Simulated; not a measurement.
# Hf6Au2Se3S, a composed functional: a self-consistent calculation at fixed positions

Program: an electronic-structure code (development build), plane waves with its own PAW datasets. The cell is a crystal's, with a point defect. It was generated, and needn't be a real material.

## Input

Lengths are in Å, energies in eV and positions fractional. Keys for the starting density, mixing and convergence are left out.

```yaml
crystal:
  lattice:
    - [3.960105, 2.24182, 5.368033]
    - [-3.953404, 2.28431, 5.344976]
    - [0.040148, -4.551271, 5.367215]
  atoms:
    - { symbol: Hf, position: [0.969753, 0.533389, 0.250137] }
    - { symbol: Hf, position: [0.253272, 0.955609, 0.526974] }
    - { symbol: Hf, position: [0.528444, 0.230723, 0.977404] }
    - { symbol: Hf, position: [0.041795, 0.470013, 0.747063] }
    - { symbol: Hf, position: [0.7589, 0.034153, 0.450145] }
    - { symbol: Hf, position: [0.458394, 0.759382, 0.046302] }
    - { symbol: Au, position: [0.998949, 0.988525, 0.009808] }
    - { symbol: Au, position: [0.534246, 0.504341, 0.501542] }
    - { symbol: Se, position: [0.138479, 0.122045, 0.150794] }
    - { symbol: Se, position: [0.377581, 0.358096, 0.354706] }
    - { symbol: S, position: [0.86101, 0.84837, 0.867401] }
    - { symbol: Se, position: [0.6483, 0.648835, 0.624195] }
kpoints:
  mp_grid: { grid: [3, 3, 3], shift: [0.0, 0.5, 0.0] }
magnetization:
  spin_polarized: false
scf:
  occupations: { method: fermi_dirac }
  lower_state_search: "off"
hamiltonian:
  pseudopotentials: { kind: paw }
  xc: { exchange: r2scan, correlation: pbe }
total_charge: -2
basis:
  ecutwfc: 500
```

## Result

- Free energy: -138015.1486 eV per cell, -11501.2624 eV per atom (its zero depends on the PAW datasets)
- Energy extrapolated to zero smearing: -138015.0076 eV per cell
- Valence electrons: 250
- k-points at the start of the run: 14
- Spin: not polarised

Electrons near each atom are the smooth valence density's integral over a sphere (radii in Å: Hf 1.40, Au 1.40, Se 1.40, S 1.32). The spheres may overlap, only waves up to 11 Å⁻¹ are summed, and the values aren't ionic charges.

| Atom | Electrons |
|---|---|
| Hf 1 | 23.77 |
| Hf 2 | 23.76 |
| Hf 3 | 23.76 |
| Hf 4 | 23.71 |
| Hf 5 | 23.77 |
| Hf 6 | 23.76 |
| Au 7 | 18.32 |
| Au 8 | 18.51 |
| Se 9 | 15.61 |
| Se 10 | 15.35 |
| S 11 | 5.59 |
| Se 12 | 15.93 |

Long-wave Fourier components of the smooth valence density, as its integral over the cell times exp(-iG·r), in electrons:

| h k l | d, Å | Re | Im |
|---|---|---|---|
| 0 1 0 | 6.307 | -0.69 | -1.85 |
| 0 0 1 | 6.281 | -7.55 | -16.9 |
| 1 0 0 | 6.280 | -5.34 | -5.56 |
| 1 1 1 | 5.360 | 2.88 | -1.80 |
| 1 0 1 | 5.242 | -0.91 | -11.8 |
| 1 1 0 | 5.190 | -2.88 | -8.99 |
| 0 1 1 | 5.188 | 2.31 | -15.2 |
| 0 1 -1 | 3.958 | 21.0 | 3.20 |
| 1 -1 0 | 3.957 | 11.0 | -5.22 |
| 1 0 -1 | 3.921 | 12.9 | -7.21 |
| 2 1 1 | 3.467 | 12.1 | 0.96 |
| 1 1 2 | 3.467 | 7.90 | -2.62 |
| 1 2 1 | 3.460 | 9.79 | 0.22 |
| 1 -1 1 | 3.366 | -9.98 | -6.64 |

This state isn't known to be the ground state.
